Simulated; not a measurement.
# WCaO4Lu2, PBEsol with spin-orbit coupling: a self-consistent calculation at fixed positions

Program: an electronic-structure code (development build), plane waves with its own PAW datasets. The cell is a known structure type with other elements put in, at an estimated volume. It was generated, and needn't be a real material.

## Input

Lengths are in Å, energies in eV and positions fractional. Keys for the starting density, mixing and convergence are left out.

```yaml
crystal:
  lattice:
    - [-2.77071937, 2.77071937, 3.56070581]
    - [2.77071937, -2.77071937, 3.56070581]
    - [2.77071937, 2.77071937, -3.56070581]
  atoms:
    - { symbol: W, position: [0.0, 0.0, 0.0], spin: 1, spin_axis: [0.52331, 0.52331, -0.67252] }
    - { symbol: Ca, position: [0.5, 0.5, 0.0] }
    - { symbol: O, position: [0.331, 0.331, 0.378] }
    - { symbol: O, position: [0.669, 0.047, 0.0] }
    - { symbol: O, position: [0.953, 0.953, 0.622] }
    - { symbol: O, position: [0.047, 0.669, 0.0] }
    - { symbol: Lu, position: [0.75, 0.25, 0.5] }
    - { symbol: Lu, position: [0.25, 0.75, 0.5] }
kpoints:
  mp_grid: { grid: [4, 4, 5], shift: [0.0, 0.0, 0.0] }
magnetization:
  noncollinear: true
  spin_orbit: true
scf:
  occupations: { method: fermi_dirac, width: 0.0813 }
hamiltonian:
  pseudopotentials: { kind: paw_fr }
  xc: pbesol
basis:
  ecutwfc: 420
```

## Result

- Free energy: -43575.8191 eV per cell, -5446.9774 eV per atom (its zero depends on the PAW datasets)
- Energy extrapolated to zero smearing: -43575.7377 eV per cell
- Valence electrons: 98
- k-points at the start of the run: 42
- Spin: spinor wavefunctions, with every site's spin moment under 0.01 μB

Electrons near each atom are the smooth valence density's integral over a sphere (radii in Å: W 1.40, Ca 1.40, O 0.95, Lu 1.40). The spheres may overlap, only waves up to 11 Å⁻¹ are summed, and the values aren't ionic charges.

| Atom | Electrons |
|---|---|
| W 1 | 14.29 |
| Ca 2 | 8.60 |
| O 3 | 5.87 |
| O 4 | 5.87 |
| O 5 | 5.87 |
| O 6 | 5.87 |
| Lu 7 | 23.39 |
| Lu 8 | 23.39 |

Long-wave Fourier components of the smooth valence density, as its integral over the cell times exp(-iG·r), in electrons:

| h k l | d, Å | Re | Im |
|---|---|---|---|
| 1 0 0 | 4.373 | 7.61 | 0.00 |
| 0 1 0 | 4.373 | 7.61 | 0.00 |
| 0 1 -1 | 4.373 | 7.61 | 0.00 |
| 1 0 -1 | 4.373 | 7.61 | 0.00 |
| 0 0 1 | 3.918 | -20.6 | 0.00 |
| 1 -1 0 | 3.918 | -20.6 | 0.00 |
| 1 1 -1 | 3.561 | -26.6 | 0.00 |
| 1 -1 1 | 2.771 | 32.6 | 0.00 |
| 1 -1 -1 | 2.771 | 32.6 | 0.00 |
| 1 1 0 | 2.635 | 42.5 | 13.6 |
| 0 2 -1 | 2.635 | 42.4 | -13.6 |
| 1 1 -2 | 2.635 | 42.4 | 13.6 |
| 2 0 -1 | 2.635 | 42.4 | -13.6 |
| 0 1 -2 | 2.341 | -1.58 | 7.32 |

This state isn't known to be the ground state.
